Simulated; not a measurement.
# NiGa, HSE06: a self-consistent calculation at fixed positions

Program: an electronic-structure code (development build), plane waves with its own PAW datasets. The cell is a known structure type with other elements put in, then strained and with its atoms displaced. It was generated, and needn't be a real material.

## Input

Lengths are in Å, energies in eV and positions fractional. Keys for the starting density, mixing and convergence are left out.

```yaml
crystal:
  lattice:
    - [2.944288, -0.012175, -0.013708]
    - [-0.012175, 2.943765, -0.009561]
    - [-0.013708, -0.009561, 2.959239]
  atoms:
    - { symbol: Ni, position: [0.54925, 0.445491, 0.483537], spin: 2.0 }
    - { symbol: Ga, position: [0.944665, 0.069837, 0.075971] }
kpoints:
  mp_grid: { grid: [4, 4, 4], shift: [0, 0, 0] }
magnetization:
  spin_polarized: true
scf:
  occupations: { method: fermi_dirac }
hamiltonian:
  pseudopotentials: { kind: paw }
  xc: hse06
basis:
  ecutwfc: 420
```

## Result

The hybrid ran on the mesh above. Its free energy and density were then corrected to a 6×6×6 mesh, by adding the change that a PBE run showed between the two meshes.

- Free energy: -9621.1229 eV per cell, -4810.5614 eV per atom (its zero depends on the PAW datasets)
- Valence electrons: 31
- k-points at the start of the run: 36
- Spin: collinear, with every site's spin moment under 0.01 μB

Electrons near each atom are the smooth valence density's integral over a sphere (radii in Å: Ni 1.38, Ga 1.40). The spheres may overlap, only waves up to 11 Å⁻¹ are summed, and the values aren't ionic charges.

| Atom | Electrons |
|---|---|
| Ni 1 | 18.10 |
| Ga 2 | 12.57 |

Long-wave Fourier components of the smooth valence density, as its integral over the cell times exp(-iG·r), in electrons:

| h k l | d, Å | Re | Im |
|---|---|---|---|
| 0 0 1 | 2.959 | -5.57 | -5.61 |
| 1 0 0 | 2.944 | -4.51 | 7.27 |
| 0 1 0 | 2.944 | -4.67 | -8.46 |
| 1 0 -1 | 2.097 | 14.8 | 0.87 |
| 0 1 -1 | 2.094 | 17.8 | 2.86 |
| 1 -1 0 | 2.090 | 13.7 | -1.55 |
| 0 1 1 | 2.080 | 14.1 | -0.96 |
| 1 0 1 | 2.077 | 17.7 | -3.14 |
| 1 1 0 | 2.073 | 17.9 | -0.29 |
| 1 -1 -1 | 1.709 | -4.79 | 12.1 |
| 1 1 -1 | 1.707 | -3.45 | 2.94 |
| 1 -1 1 | 1.706 | -1.97 | 6.61 |
| 1 1 1 | 1.689 | -3.85 | -4.48 |
| 0 0 2 | 1.480 | 10.7 | -2.75 |

This state isn't known to be the ground state.
